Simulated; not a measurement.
# Pt2LaLu, r2SCAN: a self-consistent calculation at fixed positions

Program: an electronic-structure code (development build), plane waves with its own PAW datasets. The cell is a known structure type with other elements put in, then strained and with its atoms displaced. It was generated, and needn't be a real material.

## Input

Lengths are in Å, energies in eV and positions fractional. Keys for the starting density, mixing and convergence are left out.

```yaml
crystal:
  lattice:
    - [-0.026295, 3.450831, 3.405236]
    - [3.435265, -0.04065, 3.419591]
    - [3.460226, 3.490146, -0.065611]
  atoms:
    - { symbol: Pt, position: [0.246247, 0.255389, 0.25878] }
    - { symbol: Pt, position: [0.737156, 0.742978, 0.77333] }
    - { symbol: La, position: [0.992041, 0.000419, 0.023507] }
    - { symbol: Lu, position: [0.498332, 0.50329, 0.510128] }
kpoints:
  mp_grid: { grid: [5, 5, 5], shift: [0.5, 0.0, 0.5] }
magnetization:
  spin_polarized: false
scf:
  occupations: { method: cold, width: 0.1455 }
  lower_state_search: "off"
hamiltonian:
  pseudopotentials: { kind: paw }
  xc: r2scan
basis:
  ecutwfc: 500
```

## Result

- Free energy: -46086.4522 eV per cell, -11521.6131 eV per atom (its zero depends on the PAW datasets)
- Energy extrapolated to zero smearing: -46086.4547 eV per cell
- Valence electrons: 72
- k-points at the start of the run: 63
- Spin: not polarised

Electrons near each atom are the smooth valence density's integral over a sphere (radii in Å: Pt 1.40, La 1.40, Lu 1.40). The spheres may overlap, only waves up to 11 Å⁻¹ are summed, and the values aren't ionic charges.

| Atom | Electrons |
|---|---|
| Pt 1 | 17.11 |
| Pt 2 | 17.11 |
| La 3 | 8.39 |
| Lu 4 | 22.91 |

Long-wave Fourier components of the smooth valence density, as its integral over the cell times exp(-iG·r), in electrons:

| h k l | d, Å | Re | Im |
|---|---|---|---|
| 0 0 1 | 4.052 | -12.5 | 0.24 |
| 0 1 0 | 4.013 | -14.8 | 0.39 |
| 1 0 0 | 3.991 | -14.5 | 0.05 |
| 1 1 1 | 3.950 | -13.1 | 0.83 |
| 1 0 1 | 3.490 | -1.16 | -0.28 |
| 0 1 1 | 3.461 | -1.17 | 0.05 |
| 1 1 0 | 3.444 | -1.06 | -1.37 |
| 0 1 -1 | 2.480 | 35.3 | 2.90 |
| 1 0 -1 | 2.459 | 34.9 | 4.29 |
| 1 -1 0 | 2.458 | 35.1 | 1.43 |
| 1 1 2 | 2.457 | 34.7 | -5.21 |
| 2 1 1 | 2.424 | 34.5 | -0.92 |
| 1 2 1 | 2.423 | 34.5 | -2.32 |
| 1 0 2 | 2.116 | -12.4 | 1.25 |

This state isn't known to be the ground state.
